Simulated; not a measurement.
# Cs3GaF6, r2SCAN: a self-consistent calculation at fixed positions

Program: an electronic-structure code (development build), plane waves with its own PAW datasets. The cell is strained, with displaced atoms. It was generated, and needn't be a real material.

## Input

Lengths are in Å, energies in eV and positions fractional. Keys for the starting density, mixing and convergence are left out.

```yaml
crystal:
  lattice:
    - [-0.104721, 4.8371, 4.488741]
    - [4.547491, -0.059279, 4.4433]
    - [4.449989, 4.694155, 0.038223]
  atoms:
    - { symbol: Cs, position: [0.751145, 0.753332, 0.74118] }
    - { symbol: Cs, position: [0.25624, 0.2452, 0.246684] }
    - { symbol: Cs, position: [0.999547, 0.01212, 0.996414] }
    - { symbol: Ga, position: [0.49924, 0.494465, 0.499959] }
    - { symbol: F, position: [0.29219, 0.706055, 0.698102] }
    - { symbol: F, position: [0.700103, 0.300721, 0.701213] }
    - { symbol: F, position: [0.701398, 0.291882, 0.302448] }
    - { symbol: F, position: [0.293954, 0.709785, 0.296199] }
    - { symbol: F, position: [0.697674, 0.698821, 0.308853] }
    - { symbol: F, position: [0.293885, 0.305521, 0.694723] }
kpoints:
  mp_grid: { grid: [4, 4, 4], shift: [0.5, 0.0, 0.0] }
magnetization:
  spin_polarized: false
scf:
  occupations: { method: fermi_dirac }
  lower_state_search: "off"
hamiltonian:
  pseudopotentials: { kind: paw }
  xc: r2scan
basis:
  ecutwfc: 500
```

## Result

- Free energy: -25719.0546 eV per cell, -2571.9055 eV per atom (its zero depends on the PAW datasets)
- Energy extrapolated to zero smearing: -25719.0546 eV per cell
- Valence electrons: 82
- k-points at the start of the run: 32
- Spin: not polarised

Electrons near each atom are the smooth valence density's integral over a sphere (radii in Å: Cs 1.40, Ga 1.40, F 0.96). The spheres may overlap, only waves up to 11 Å⁻¹ are summed, and the values aren't ionic charges.

| Atom | Electrons |
|---|---|
| Cs 1 | 6.67 |
| Cs 2 | 6.68 |
| Cs 3 | 6.76 |
| Ga 4 | 13.96 |
| F 5 | 6.77 |
| F 6 | 6.75 |
| F 7 | 6.79 |
| F 8 | 6.75 |
| F 9 | 6.80 |
| F 10 | 6.82 |

Long-wave Fourier components of the smooth valence density, as its integral over the cell times exp(-iG·r), in electrons:

| h k l | d, Å | Re | Im |
|---|---|---|---|
| 1 0 0 | 5.409 | -16.7 | -0.29 |
| 0 1 0 | 5.339 | -16.2 | -0.64 |
| 1 1 1 | 5.255 | -16.6 | -0.79 |
| 0 0 1 | 5.198 | -17.9 | 0.15 |
| 1 0 1 | 4.791 | 20.4 | 0.18 |
| 0 1 1 | 4.548 | 20.4 | -1.08 |
| 1 1 0 | 4.446 | 20.7 | 0.24 |
| 1 -1 0 | 3.372 | 12.4 | -0.36 |
| 2 1 1 | 3.289 | 12.2 | 0.35 |
| 0 1 -1 | 3.230 | 12.5 | 0.26 |
| 1 1 2 | 3.229 | 12.3 | 0.32 |
| 1 0 -1 | 3.181 | 12.3 | -0.86 |
| 1 2 1 | 3.178 | 11.7 | -0.22 |
| 2 0 1 | 2.905 | -2.50 | 0.17 |

This state isn't known to be the ground state.
